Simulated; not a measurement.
# I2Cu2P2O2, PBE with spin-orbit coupling: a self-consistent calculation at fixed positions

Program: an electronic-structure code (development build), plane waves with its own PAW datasets. The cell is a known structure type with other elements put in, then strained and with its atoms displaced. It was generated, and needn't be a real material.

## Input

Lengths are in Å, energies in eV and positions fractional. Keys for the starting density, mixing and convergence are left out.

```yaml
crystal:
  lattice:
    - [3.973944, -0.012886, -0.049774]
    - [-0.012886, 4.092778, -0.03195]
    - [-0.108258, -0.069492, 8.86984]
  atoms:
    - { symbol: I, position: [0.199372, 0.185607, 0.685343] }
    - { symbol: I, position: [0.835194, 0.769006, 0.324817] }
    - { symbol: Cu, position: [0.79419, 0.251364, 0.996672], spin: 1, spin_axis: [-0.0122, -0.00783, 0.99989] }
    - { symbol: Cu, position: [0.199615, 0.746675, 0.052258], spin: 1, spin_axis: [-0.0122, -0.00783, 0.99989] }
    - { symbol: P, position: [0.227174, 0.167237, 0.132669] }
    - { symbol: P, position: [0.738826, 0.715851, 0.788585] }
    - { symbol: O, position: [0.7377, 0.29163, 0.522612] }
    - { symbol: O, position: [0.204929, 0.759465, 0.490797] }
kpoints:
  mp_grid: { grid: [5, 5, 2], shift: [0.5, 0.0, 0.0] }
magnetization:
  noncollinear: true
  spin_orbit: true
scf:
  occupations: { method: fermi_dirac, width: 0.0149 }
hamiltonian:
  pseudopotentials: { kind: paw_fr }
  xc: pbe
basis:
  ecutwfc: 420
```

## Result

- Free energy: -30918.4254 eV per cell, -3864.8032 eV per atom (its zero depends on the PAW datasets)
- Energy extrapolated to zero smearing: -30918.4237 eV per cell
- Valence electrons: 94
- k-points at the start of the run: 50
- Spin: spinor wavefunctions, with every site's spin moment under 0.01 μB

Electrons near each atom are the smooth valence density's integral over a sphere (radii in Å: I 1.40, Cu 1.40, P 1.39, O 0.95). The spheres may overlap, only waves up to 11 Å⁻¹ are summed, and the values aren't ionic charges.

| Atom | Electrons |
|---|---|
| I 1 | 14.81 |
| I 2 | 14.89 |
| Cu 3 | 18.62 |
| Cu 4 | 18.99 |
| P 5 | 5.41 |
| P 6 | 4.03 |
| O 7 | 5.36 |
| O 8 | 5.48 |

Long-wave Fourier components of the smooth valence density, as its integral over the cell times exp(-iG·r), in electrons:

| h k l | d, Å | Re | Im |
|---|---|---|---|
| 0 0 1 | 8.867 | 14.7 | -3.62 |
| 0 0 2 | 4.434 | 20.5 | -10.9 |
| 0 1 0 | 4.092 | 5.71 | 1.26 |
| 1 0 0 | 3.973 | 20.7 | -0.75 |
| 0 1 -1 | 3.738 | -23.7 | -4.35 |
| 0 1 1 | 3.694 | 21.4 | -1.50 |
| 1 0 -1 | 3.660 | -4.53 | 3.56 |
| 1 0 1 | 3.593 | 12.8 | -4.34 |
| 0 1 -2 | 3.031 | 4.89 | -1.18 |
| 1 0 -2 | 2.996 | 26.9 | 4.05 |
| 0 1 2 | 2.984 | -13.3 | -5.92 |
| 0 0 3 | 2.956 | 30.6 | -14.2 |
| 1 0 2 | 2.923 | -19.7 | 2.29 |
| 1 -1 0 | 2.860 | -14.1 | -8.72 |

This state isn't known to be the ground state.
